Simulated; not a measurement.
# F6ZrV, a composed functional: a self-consistent calculation at fixed positions

Program: an electronic-structure code (development build), plane waves with its own PAW datasets. The cell is strained, with displaced atoms. It was generated, and needn't be a real material.

## Input

Lengths are in Å, energies in eV and positions fractional. Keys for the starting density, mixing and convergence are left out.

```yaml
crystal:
  lattice:
    - [-0.040959, 4.123918, 3.994966]
    - [4.180862, -0.008851, 3.962857]
    - [4.113108, 4.024055, 0.058904]
  atoms:
    - { symbol: F, position: [0.250923, 0.754792, 0.236633] }
    - { symbol: F, position: [0.245148, 0.764014, 0.74199] }
    - { symbol: F, position: [0.753881, 0.246964, 0.760702] }
    - { symbol: F, position: [0.749755, 0.244741, 0.24868] }
    - { symbol: F, position: [0.250495, 0.228661, 0.755175] }
    - { symbol: F, position: [0.76172, 0.759209, 0.234507] }
    - { symbol: Zr, position: [0.006906, 0.991781, 0.99731] }
    - { symbol: V, position: [0.510967, 0.486836, 0.504085] }
kpoints:
  mp_grid: { grid: [4, 4, 4], shift: [0.0, 0.0, 0.0] }
magnetization:
  spin_polarized: false
scf:
  occupations: { method: cold, width: 0.0358 }
  lower_state_search: "off"
hamiltonian:
  pseudopotentials: { kind: paw }
  xc: { exchange: slater, correlation: pbe }
basis:
  ecutwfc: 420
```

## Result

- Free energy: -11581.6330 eV per cell, -1447.7041 eV per atom (its zero depends on the PAW datasets)
- Energy extrapolated to zero smearing: -11581.6326 eV per cell
- Valence electrons: 67
- k-points at the start of the run: 36
- Spin: not polarised

Electrons near each atom are the smooth valence density's integral over a sphere (radii in Å: F 0.96, Zr 1.40, V 1.40). The spheres may overlap, only waves up to 11 Å⁻¹ are summed, and the values aren't ionic charges.

| Atom | Electrons |
|---|---|
| F 1 | 6.70 |
| F 2 | 6.69 |
| F 3 | 6.71 |
| F 4 | 6.67 |
| F 5 | 6.75 |
| F 6 | 6.75 |
| Zr 7 | 10.96 |
| V 8 | 12.16 |

Long-wave Fourier components of the smooth valence density, as its integral over the cell times exp(-iG·r), in electrons:

| h k l | d, Å | Re | Im |
|---|---|---|---|
| 1 0 0 | 4.756 | -1.20 | 0.34 |
| 0 1 0 | 4.704 | 0.37 | -0.41 |
| 1 1 1 | 4.697 | -0.04 | 0.34 |
| 0 0 1 | 4.604 | -0.47 | 0.42 |
| 0 1 1 | 4.166 | 29.9 | 1.99 |
| 1 0 1 | 4.077 | 29.7 | -0.56 |
| 1 1 0 | 3.949 | 29.4 | -0.20 |
| 1 -1 0 | 2.953 | 2.98 | -3.00 |
| 1 2 1 | 2.876 | 3.15 | 0.19 |
| 1 1 2 | 2.876 | 3.06 | 0.16 |
| 2 1 1 | 2.869 | 3.01 | -0.04 |
| 1 0 -1 | 2.856 | 2.97 | -0.05 |
| 0 1 -1 | 2.804 | 2.94 | 0.55 |
| 1 -1 -1 | 2.513 | -3.37 | 0.38 |

This state isn't known to be the ground state.
